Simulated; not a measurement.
# CaCN2, a composed functional: a self-consistent calculation at fixed positions

Program: an electronic-structure code (development build), plane waves with its own PAW datasets. The cell matches entry 1539973 of the Crystallography Open Database, at 1.020 times its volume per atom.

## Input

Lengths are in Å, energies in eV and positions fractional. Keys for the starting density, mixing and convergence are left out.

```yaml
crystal:
  lattice:
    - [0.0, -1.984908, 3.151871]
    - [1.288304, -1.510011, -3.151871]
    - [4.096361, 1.510011, 3.151871]
  atoms:
    - { symbol: Ca, position: [0.0, 0.0, 0.0] }
    - { symbol: C, position: [0.5, 0.5, 0.5] }
    - { symbol: "N", position: [0.585, 0.415, 0.245] }
    - { symbol: "N", position: [0.415, 0.585, 0.755] }
kpoints:
  mp_grid: { grid: [6, 6, 4], shift: [0.0, 0.0, 0.0] }
magnetization:
  spin_polarized: false
scf:
  occupations: { method: fermi_dirac }
  lower_state_search: "off"
hamiltonian:
  pseudopotentials: { kind: paw }
  xc: { exchange: { rpbe: 0.89, pbe: 0.11 }, correlation: pbesol }
basis:
  ecutwfc: 420
```

## Result

- Free energy: -2853.5010 eV per cell, -713.3753 eV per atom (its zero depends on the PAW datasets)
- Energy extrapolated to zero smearing: -2853.5010 eV per cell
- Valence electrons: 24
- k-points at the start of the run: 47
- Spin: not polarised

Electrons near each atom are the smooth valence density's integral over a sphere (radii in Å: Ca 1.40, C 1.06, N 1.02). The spheres may overlap, only waves up to 11 Å⁻¹ are summed, and the values aren't ionic charges.

| Atom | Electrons |
|---|---|
| Ca 1 | 8.51 |
| C 2 | 5.04 |
| N 3 | 5.30 |
| N 4 | 5.30 |

Long-wave Fourier components of the smooth valence density, as its integral over the cell times exp(-iG·r), in electrons:

| h k l | d, Å | Re | Im |
|---|---|---|---|
| 0 0 1 | 4.937 | 4.91 | 0.00 |
| 0 1 0 | 3.152 | -2.65 | 0.00 |
| 1 0 0 | 3.152 | -2.65 | 0.00 |
| 1 -1 1 | 3.152 | -2.65 | 0.00 |
| 1 0 1 | 2.957 | 11.0 | 0.00 |
| 0 1 -1 | 2.957 | 11.0 | 0.00 |
| 1 -1 0 | 2.957 | 11.0 | 0.00 |
| 0 0 2 | 2.468 | 0.57 | 0.00 |
| 0 1 1 | 2.432 | 3.22 | 0.00 |
| 1 0 -1 | 2.432 | 3.22 | 0.00 |
| 1 -1 2 | 2.432 | 3.22 | 0.00 |
| 1 0 2 | 2.182 | 7.12 | 0.00 |
| 0 1 -2 | 2.182 | 7.12 | 0.00 |
| 1 -1 -1 | 2.182 | 7.12 | 0.00 |

This state isn't known to be the ground state.
